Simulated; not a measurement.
# Cs2F8Au2, PBE with spin-orbit coupling: a self-consistent calculation at fixed positions

Program: an electronic-structure code (development build), plane waves with its own PAW datasets. The cell is a known structure type with other elements put in, at an estimated volume. It was generated, and needn't be a real material.

## Input

Lengths are in Å, energies in eV and positions fractional. Keys for the starting density, mixing and convergence are left out.

```yaml
crystal:
  lattice:
    - [0.0, 6.260492, 0.0]
    - [6.260492, 0.0, 0.0]
    - [3.130246, 3.130246, -6.002171]
  atoms:
    - { symbol: Cs, position: [0.25, 0.25, 0.5] }
    - { symbol: Cs, position: [0.75, 0.75, 0.5] }
    - { symbol: F, position: [0.781, 0.281, 0.762] }
    - { symbol: F, position: [0.281, 0.457, 0.762] }
    - { symbol: F, position: [0.457, 0.957, 0.762] }
    - { symbol: F, position: [0.957, 0.781, 0.762] }
    - { symbol: F, position: [0.719, 0.543, 0.238] }
    - { symbol: F, position: [0.219, 0.719, 0.238] }
    - { symbol: F, position: [0.043, 0.219, 0.238] }
    - { symbol: F, position: [0.543, 0.043, 0.238] }
    - { symbol: Au, position: [0.5, 0.0, 0.0] }
    - { symbol: Au, position: [0.0, 0.5, 0.0] }
kpoints:
  mp_grid: { grid: [3, 3, 3], shift: [0.0, 0.0, 0.5] }
magnetization:
  noncollinear: true
  spin_orbit: true
scf:
  occupations: { method: gaussian, width: 0.0676 }
hamiltonian:
  pseudopotentials: { kind: paw_fr }
  xc: pbe
basis:
  ecutwfc: 420
```

## Result

- Free energy: -44189.2846 eV per cell, -3682.4404 eV per atom (its zero depends on the PAW datasets)
- Energy extrapolated to zero smearing: -44189.2846 eV per cell
- Valence electrons: 112
- k-points at the start of the run: 6
- Spin: spinor wavefunctions, with every site's spin moment under 0.01 μB

Electrons near each atom are the smooth valence density's integral over a sphere (radii in Å: Cs 1.40, F 0.96, Au 1.40). The spheres may overlap, only waves up to 11 Å⁻¹ are summed, and the values aren't ionic charges.

| Atom | Electrons |
|---|---|
| Cs 1 | 6.74 |
| Cs 2 | 6.74 |
| F 3 | 6.65 |
| F 4 | 6.65 |
| F 5 | 6.65 |
| F 6 | 6.65 |
| F 7 | 6.65 |
| F 8 | 6.65 |
| F 9 | 6.65 |
| F 10 | 6.65 |
| Au 11 | 17.80 |
| Au 12 | 17.80 |

Long-wave Fourier components of the smooth valence density, as its integral over the cell times exp(-iG·r), in electrons:

| h k l | d, Å | Re | Im |
|---|---|---|---|
| 0 0 1 | 6.002 | 23.5 | 0.00 |
| 1 1 1 | 4.427 | -32.7 | 0.00 |
| 1 -1 0 | 4.427 | -32.7 | 0.00 |
| 1 1 0 | 3.563 | -35.2 | 0.00 |
| 1 1 2 | 3.563 | -35.2 | 0.00 |
| 1 -1 1 | 3.563 | -35.2 | 0.00 |
| 1 -1 -1 | 3.563 | -35.2 | 0.00 |
| 0 2 1 | 3.130 | 10.4 | 0.00 |
| 2 0 1 | 3.130 | 10.4 | 0.00 |
| 0 0 2 | 3.001 | -14.0 | 0.00 |
| 0 2 0 | 2.776 | 14.8 | 0.00 |
| 0 2 2 | 2.776 | 14.8 | 0.00 |
| 2 0 0 | 2.776 | 14.8 | 0.00 |
| 2 0 2 | 2.776 | 14.8 | 0.00 |

This state isn't known to be the ground state.
